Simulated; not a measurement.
# S4Mo2Nb2, r2SCAN with spin-orbit coupling: a self-consistent calculation at fixed positions

Program: an electronic-structure code (development build), plane waves with its own PAW datasets. The cell is a known structure type with other elements put in, at an estimated volume. It was generated, and needn't be a real material.

## Input

Lengths are in Å, energies in eV and positions fractional. Keys for the starting density, mixing and convergence are left out.

```yaml
crystal:
  lattice:
    - [1.717163, 2.974212, 0.0]
    - [-1.717163, 2.974212, 0.0]
    - [0.0, 0.0, 13.300149]
  atoms:
    - { symbol: S, position: [0.3333, 0.3334, 0.128] }
    - { symbol: S, position: [0.6666, 0.6667, 0.628] }
    - { symbol: S, position: [0.3333, 0.3334, 0.372] }
    - { symbol: S, position: [0.6667, 0.6667, 0.872] }
    - { symbol: Mo, position: [0.0, 0.0, 0.0] }
    - { symbol: Mo, position: [0.0, 0.0, 0.5] }
    - { symbol: Nb, position: [0.0, 0.0, 0.25] }
    - { symbol: Nb, position: [0.0, 0.0, 0.75] }
kpoints:
  mp_grid: { grid: [6, 6, 2], shift: [0.0, 0.0, 0.0] }
magnetization:
  noncollinear: true
  spin_orbit: true
scf:
  occupations: { method: fermi_dirac }
hamiltonian:
  pseudopotentials: { kind: paw_fr }
  xc: r2scan
basis:
  ecutwfc: 500
```

## Result

- Free energy: -22667.3182 eV per cell, -2833.4148 eV per atom (its zero depends on the PAW datasets)
- Energy extrapolated to zero smearing: -22667.2157 eV per cell
- Valence electrons: 78
- k-points at the start of the run: 26
- Spin: spinor wavefunctions, with every site's spin moment under 0.01 μB

Electrons near each atom are the smooth valence density's integral over a sphere (radii in Å: S 1.32, Mo 1.40, Nb 1.40). The spheres may overlap, only waves up to 11 Å⁻¹ are summed, and the values aren't ionic charges.

| Atom | Electrons |
|---|---|
| S 1 | 5.60 |
| S 2 | 5.60 |
| S 3 | 5.60 |
| S 4 | 5.60 |
| Mo 5 | 12.47 |
| Mo 6 | 12.47 |
| Nb 7 | 11.33 |
| Nb 8 | 11.33 |

Long-wave Fourier components of the smooth valence density, as its integral over the cell times exp(-iG·r), in electrons:

| h k l | d, Å | Re | Im |
|---|---|---|---|
| 0 0 2 | 6.650 | 1.33 | 0.00 |
| 0 0 4 | 3.325 | 20.0 | 0.00 |
| 0 1 0 | 2.974 | 23.4 | 0.00 |
| 1 1 0 | 2.974 | 23.4 | 0.00 |
| 1 0 0 | 2.974 | 23.4 | 0.00 |
| 0 1 1 | 2.902 | -6.04 | 0.00 |
| 0 1 -1 | 2.902 | 6.04 | 0.00 |
| 1 1 1 | 2.902 | 6.04 | 0.00 |
| 1 1 -1 | 2.902 | -6.04 | 0.00 |
| 1 0 1 | 2.902 | -6.04 | 0.00 |
| 1 0 -1 | 2.902 | 6.04 | 0.00 |
| 0 1 2 | 2.715 | 2.00 | 0.00 |
| 0 1 -2 | 2.715 | 2.00 | 0.00 |
| 1 1 2 | 2.715 | 2.00 | 0.00 |

This state isn't known to be the ground state.
